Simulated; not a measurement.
# ErSi2Ru2, r2SCANh: a self-consistent calculation at fixed positions

Program: an electronic-structure code (development build), plane waves with its own PAW datasets. The cell is a known structure type with other elements put in, at an estimated volume. It was generated, and needn't be a real material.

## Input

Lengths are in Å, energies in eV and positions fractional. Keys for the starting density, mixing and convergence are left out.

```yaml
crystal:
  lattice:
    - [0.0, 4.063417, 0.0]
    - [4.063417, 0.0, 0.0]
    - [2.031708, 2.031708, -4.705468]
  atoms:
    - { symbol: Er, position: [0.0, 0.0, 0.0], spin: 3.0 }
    - { symbol: Si, position: [0.375, 0.375, 0.25] }
    - { symbol: Si, position: [0.625, 0.625, 0.75] }
    - { symbol: Ru, position: [0.75, 0.25, 0.5], spin: 2.0 }
    - { symbol: Ru, position: [0.25, 0.75, 0.5], spin: 2.0 }
kpoints:
  mp_grid: { grid: [3, 3, 2], shift: [0, 0, 0] }
magnetization:
  spin_polarized: true
scf:
  occupations: { method: fermi_dirac }
hamiltonian:
  pseudopotentials: { kind: paw }
  xc: r2scanh
basis:
  ecutwfc: 500
```

## Result

The hybrid ran on the mesh above. Its free energy and density were then corrected to a 5×5×4 mesh, by adding the change that an r2SCAN run showed between the two meshes.

- Free energy: -25160.9271 eV per cell, -5032.1854 eV per atom (its zero depends on the PAW datasets)
- Valence electrons: 62
- k-points at the start of the run: 8
- Spin: collinear
- Total spin moment of the cell: about 3.0 μB

Electrons near each atom are the smooth valence density's integral over a sphere (radii in Å: Er 1.40, Si 1.40, Ru 1.40). The spheres may overlap, only waves up to 11 Å⁻¹ are summed, and the values aren't ionic charges. The spin moments are the program's own, from other spheres that don't overlap.

| Atom | Electrons | Spin moment, μB |
|---|---|---|
| Er 1 | 19.82 | 3.04 |
| Si 2 | 4.21 | 0.00 |
| Si 3 | 4.21 | 0.00 |
| Ru 4 | 15.66 | -0.03 |
| Ru 5 | 15.66 | -0.03 |

Long-wave Fourier components of the smooth valence density, as its integral over the cell times exp(-iG·r), in electrons:

| h k l | d, Å | Re | Im |
|---|---|---|---|
| 0 0 1 | 4.705 | -8.00 | 0.00 |
| 1 0 0 | 3.731 | 13.8 | 0.00 |
| 0 1 0 | 3.731 | 13.8 | 0.00 |
| 0 1 1 | 3.731 | 13.8 | 0.00 |
| 1 0 1 | 3.731 | 13.8 | 0.00 |
| 1 1 1 | 2.873 | -2.78 | 0.00 |
| 1 -1 0 | 2.873 | -2.77 | 0.00 |
| 1 0 -1 | 2.483 | 13.2 | 0.00 |
| 0 1 2 | 2.483 | 13.2 | 0.00 |
| 0 1 -1 | 2.483 | 13.2 | 0.00 |
| 1 0 2 | 2.483 | 13.2 | 0.00 |
| 1 1 0 | 2.452 | 27.8 | 0.00 |
| 1 -1 -1 | 2.452 | 27.8 | 0.00 |
| 1 1 2 | 2.452 | 27.8 | 0.00 |

This state isn't known to be the ground state. A hybrid can settle in a wrong state on a partly filled d or f shell, so these values are doubtful.
